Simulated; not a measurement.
# Se7Y7, PBE: a self-consistent calculation at fixed positions

Program: an electronic-structure code (development build), plane waves with its own PAW datasets. The cell is a slab in vacuum. It was generated, and needn't be a real material.

## Input

Lengths are in Å, energies in eV and positions fractional. Keys for the starting density, mixing and convergence are left out.

```yaml
crystal:
  lattice:
    - [4.069686, 0.0, 0.0]
    - [-1.980406, -6.828506, 0.0]
    - [0.0, 0.0, 23.970745]
  atoms:
    - { symbol: Se, position: [0.475097, 0.653609, 0.016444] }
    - { symbol: Se, position: [0.165734, 0.038592, 0.094642] }
    - { symbol: Se, position: [0.89485, 0.520373, 0.161752] }
    - { symbol: Se, position: [0.642731, 0.96693, 0.237133] }
    - { symbol: Se, position: [0.296436, 0.44614, 0.313858] }
    - { symbol: Se, position: [0.059713, 0.8546, 0.390059] }
    - { symbol: Se, position: [0.833873, 0.352325, 0.463985] }
    - { symbol: "Y", position: [0.833643, 0.372128, 0.060713] }
    - { symbol: "Y", position: [0.502078, 0.770424, 0.128961] }
    - { symbol: "Y", position: [0.207046, 0.231275, 0.199817] }
    - { symbol: "Y", position: [0.979074, 0.709524, 0.272934] }
    - { symbol: "Y", position: [0.728852, 0.133044, 0.345904] }
    - { symbol: "Y", position: [0.443234, 0.592136, 0.427147] }
    - { symbol: "Y", position: [0.164568, 0.063806, 0.494217] }
kpoints:
  mp_grid: { grid: [5, 3, 1], shift: [0.5, 0.5, 0.0] }
magnetization:
  spin_polarized: false
scf:
  occupations: { method: fermi_dirac }
  lower_state_search: "off"
hamiltonian:
  pseudopotentials: { kind: paw }
  xc: pbe
basis:
  ecutwfc: 420
```

## Result

- Free energy: -65244.9126 eV per cell, -4660.3509 eV per atom (its zero depends on the PAW datasets)
- Energy extrapolated to zero smearing: -65244.7612 eV per cell
- Valence electrons: 189
- k-points at the start of the run: 8
- Spin: not polarised

Electrons near each atom are the smooth valence density's integral over a sphere (radii in Å: Se 1.40, Y 1.40). The spheres may overlap, only waves up to 11 Å⁻¹ are summed, and the values aren't ionic charges.

| Atom | Electrons |
|---|---|
| Se 1 | 14.96 |
| Se 2 | 15.10 |
| Se 3 | 15.30 |
| Se 4 | 15.26 |
| Se 5 | 15.16 |
| Se 6 | 15.19 |
| Se 7 | 15.15 |
| Y 8 | 8.82 |
| Y 9 | 8.94 |
| Y 10 | 8.91 |
| Y 11 | 8.93 |
| Y 12 | 8.84 |
| Y 13 | 8.89 |
| Y 14 | 8.75 |

Long-wave Fourier components of the smooth valence density, as its integral over the cell times exp(-iG·r), in electrons:

| h k l | d, Å | Re | Im |
|---|---|---|---|
| 0 0 1 | 23.971 | -2.64 | -115 |
| 0 0 2 | 11.985 | 6.49 | -2.75 |
| 0 0 3 | 7.990 | -7.06 | -36.8 |
| 0 1 0 | 6.829 | -7.57 | 5.79 |
| 0 1 1 | 6.567 | -0.45 | 14.4 |
| 0 1 -1 | 6.567 | -10.1 | 13.1 |
| 0 0 4 | 5.993 | 4.35 | 2.24 |
| 0 1 2 | 5.933 | -10.8 | -5.74 |
| 0 1 -2 | 5.933 | -6.80 | 1.29 |
| 0 1 3 | 5.191 | -5.32 | 21.2 |
| 0 1 -3 | 5.191 | -9.15 | 12.2 |
| 0 0 5 | 4.794 | -4.97 | -17.9 |
| 0 1 4 | 4.504 | -7.89 | -9.81 |
| 0 1 -4 | 4.504 | -3.71 | -1.60 |

This state isn't known to be the ground state.
